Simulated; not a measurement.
# Sc2Fe4, a composed functional: a self-consistent calculation at fixed positions

Program: an electronic-structure code (development build), plane waves with its own PAW datasets. The cell is strained, with displaced atoms. It was generated, and needn't be a real material.

## Input

Lengths are in Å, energies in eV and positions fractional. Keys for the starting density, mixing and convergence are left out.

```yaml
crystal:
  lattice:
    - [-0.003642, 3.540696, 3.534246]
    - [3.572623, -0.017614, 3.548218]
    - [3.54757, 3.529615, 0.007439]
  atoms:
    - { symbol: Sc, position: [0.957329, 0.051364, 0.988938] }
    - { symbol: Sc, position: [0.231542, 0.245556, 0.253589] }
    - { symbol: Fe, position: [0.652009, 0.668321, 0.602966] }
    - { symbol: Fe, position: [0.125109, 0.646387, 0.562812] }
    - { symbol: Fe, position: [0.682469, 0.601268, 0.081277] }
    - { symbol: Fe, position: [0.641024, 0.076532, 0.613696] }
kpoints:
  mp_grid: { grid: [5, 5, 5], shift: [0.0, 0.0, 0.0] }
magnetization:
  spin_polarized: false
scf:
  occupations: { method: fermi_dirac, width: 0.0196 }
  lower_state_search: "off"
hamiltonian:
  pseudopotentials: { kind: paw }
  xc: { exchange: b88, correlation: none }
basis:
  ecutwfc: 420
```

## Result

- Free energy: -22051.9486 eV per cell, -3675.3248 eV per atom (its zero depends on the PAW datasets)
- Energy extrapolated to zero smearing: -22051.9409 eV per cell
- Valence electrons: 86
- k-points at the start of the run: 63
- Spin: not polarised

Electrons near each atom are the smooth valence density's integral over a sphere (radii in Å: Sc 1.40, Fe 1.40). The spheres may overlap, only waves up to 11 Å⁻¹ are summed, and the values aren't ionic charges.

| Atom | Electrons |
|---|---|
| Sc 1 | 9.72 |
| Sc 2 | 9.64 |
| Fe 3 | 16.23 |
| Fe 4 | 15.96 |
| Fe 5 | 15.94 |
| Fe 6 | 16.18 |

Long-wave Fourier components of the smooth valence density, as the integral over the cell of the density times exp(-iG·r), in electrons:

| h k l | d, Å | Re | Im |
|---|---|---|---|
| 0 1 0 | 4.118 | -5.72 | 13.4 |
| 1 0 0 | 4.097 | -3.50 | 18.0 |
| 1 1 1 | 4.091 | -3.23 | -18.8 |
| 0 0 1 | 4.080 | -13.5 | 7.87 |
| 0 1 1 | 3.562 | -8.51 | -3.32 |
| 1 0 1 | 3.544 | -4.81 | 0.76 |
| 1 1 0 | 3.538 | -8.76 | -0.33 |
| 1 -1 0 | 2.522 | 9.30 | 2.23 |
| 1 2 1 | 2.518 | 13.3 | 2.54 |
| 0 1 -1 | 2.506 | 8.32 | -12.0 |
| 1 0 -1 | 2.502 | 12.6 | 6.92 |
| 1 1 2 | 2.502 | 8.61 | 8.85 |
| 2 1 1 | 2.501 | 11.1 | 3.63 |
| 0 2 1 | 2.154 | 16.5 | 12.6 |

This state isn't known to be the ground state. Spin polarisation was switched off, and a magnetic state may lie much lower.
